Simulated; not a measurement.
# K2AlI5, PBE: a self-consistent calculation at fixed positions

Program: an electronic-structure code (development build), plane waves with its own PAW datasets. The cell is a known structure type with other elements put in, at an estimated volume. It was generated, and needn't be a real material.

## Input

Lengths are in Å, energies in eV and positions fractional. Keys for the starting density, mixing and convergence are left out.

```yaml
crystal:
  lattice:
    - [7.77821, 0.0, 0.0]
    - [0.0, 7.77821, 0.0]
    - [0.0, 0.0, 4.823403]
  atoms:
    - { symbol: K, position: [0.0, 0.5, 0.5] }
    - { symbol: K, position: [0.5, 0.0, 0.5] }
    - { symbol: Al, position: [0.0, 0.0, 0.0] }
    - { symbol: I, position: [0.0, 0.0, 0.5] }
    - { symbol: I, position: [0.219, 0.219, 0.0] }
    - { symbol: I, position: [0.781, 0.219, 0.0] }
    - { symbol: I, position: [0.781, 0.781, 0.0] }
    - { symbol: I, position: [0.219, 0.781, 0.0] }
kpoints:
  mp_grid: { grid: [3, 3, 4], shift: [0.0, 0.0, 0.0] }
magnetization:
  spin_polarized: false
scf:
  occupations: { method: fermi_dirac }
  lower_state_search: "off"
hamiltonian:
  pseudopotentials: { kind: paw }
  xc: pbe
basis:
  ecutwfc: 420
```

## Result

- Free energy: -41181.4387 eV per cell, -5147.6798 eV per atom (its zero depends on the PAW datasets)
- Energy extrapolated to zero smearing: -41181.4387 eV per cell
- Valence electrons: 106
- k-points at the start of the run: 9
- Spin: not polarised

Electrons near each atom are the smooth valence density's integral over a sphere (radii in Å: K 1.40, Al 1.40, I 1.40). The spheres may overlap, only waves up to 11 Å⁻¹ are summed, and the values aren't ionic charges.

| Atom | Electrons |
|---|---|
| K 1 | 7.80 |
| K 2 | 7.80 |
| Al 3 | 3.24 |
| I 4 | 15.46 |
| I 5 | 15.29 |
| I 6 | 15.29 |
| I 7 | 15.29 |
| I 8 | 15.29 |

Long-wave Fourier components of the smooth valence density, as its integral over the cell times exp(-iG·r), in electrons:

| h k l | d, Å | Re | Im |
|---|---|---|---|
| 0 1 0 | 7.778 | 29.9 | 0.00 |
| 1 0 0 | 7.778 | 29.9 | 0.00 |
| 1 1 0 | 5.500 | 3.81 | 0.00 |
| 1 -1 0 | 5.500 | 3.81 | 0.00 |
| 0 0 1 | 4.823 | 29.0 | 0.00 |
| 0 1 1 | 4.099 | -1.68 | 0.00 |
| 0 1 -1 | 4.099 | -1.68 | 0.00 |
| 1 0 1 | 4.099 | -1.68 | 0.00 |
| 1 0 -1 | 4.099 | -1.68 | 0.00 |
| 0 2 0 | 3.889 | -20.0 | 0.00 |
| 2 0 0 | 3.889 | -20.0 | 0.00 |
| 1 1 1 | 3.626 | 2.52 | 0.00 |
| 1 1 -1 | 3.626 | 2.52 | 0.00 |
| 1 -1 1 | 3.626 | 2.52 | 0.00 |

This state isn't known to be the ground state.
